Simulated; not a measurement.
# EuSi2H2, PBE: a self-consistent calculation at fixed positions

Program: an electronic-structure code (development build), plane waves with its own PAW datasets. The cell is a known structure type with other elements put in, then strained and with its atoms displaced. It was generated, and needn't be a real material.

## Input

Lengths are in Å, energies in eV and positions fractional. Keys for the starting density, mixing and convergence are left out.

```yaml
crystal:
  lattice:
    - [2.046127, 3.380911, -0.059289]
    - [-1.960756, 3.331622, 0.023177]
    - [-0.143176, -0.036199, 6.989838]
  atoms:
    - { symbol: Eu, position: [0.940981, 0.009702, 0.951819] }
    - { symbol: Si, position: [0.292384, 0.361419, 0.297158] }
    - { symbol: Si, position: [0.651551, 0.608524, 0.745512] }
    - { symbol: H, position: [0.341108, 0.292443, 0.661917] }
    - { symbol: H, position: [0.747447, 0.699273, 0.379605] }
kpoints:
  mp_grid: { grid: [5, 5, 3], shift: [0.5, 0.5, 0.5] }
magnetization:
  spin_polarized: false
scf:
  occupations: { method: fermi_dirac }
  lower_state_search: "off"
hamiltonian:
  pseudopotentials: { kind: paw }
  xc: pbe
basis:
  ecutwfc: 420
```

## Result

- Free energy: -10059.0415 eV per cell, -2011.8083 eV per atom (its zero depends on the PAW datasets)
- Energy extrapolated to zero smearing: -10058.6411 eV per cell
- Valence electrons: 27
- k-points at the start of the run: 38
- Spin: not polarised

Electrons near each atom are the smooth valence density's integral over a sphere (radii in Å: Eu 1.40, Si 1.40, H 0.66). The spheres may overlap, only waves up to 11 Å⁻¹ are summed, and the values aren't ionic charges.

| Atom | Electrons |
|---|---|
| Eu 1 | 14.91 |
| Si 2 | 2.74 |
| Si 3 | 3.22 |
| H 4 | 0.48 |
| H 5 | 0.52 |

Long-wave Fourier components of the smooth valence density, as its integral over the cell times exp(-iG·r), in electrons:

| h k l | d, Å | Re | Im |
|---|---|---|---|
| 0 0 1 | 6.985 | 12.1 | 4.80 |
| 0 0 2 | 3.493 | 5.94 | 7.17 |
| 1 0 0 | 3.476 | 8.47 | 3.97 |
| 0 1 0 | 3.401 | 8.11 | -0.83 |
| 1 1 0 | 3.355 | 8.06 | 3.17 |
| 1 0 -1 | 3.164 | 11.4 | 1.45 |
| 0 1 1 | 3.095 | 9.43 | 2.26 |
| 1 0 1 | 3.063 | 6.79 | 5.55 |
| 1 1 -1 | 3.036 | 9.14 | -0.91 |
| 0 1 -1 | 3.023 | 9.72 | -3.12 |
| 1 1 1 | 3.013 | 10.0 | 5.74 |
| 1 0 -2 | 2.515 | 9.23 | -1.91 |
| 0 1 2 | 2.474 | 6.59 | 4.15 |
| 1 1 -2 | 2.432 | 7.34 | -1.97 |

This state isn't known to be the ground state.
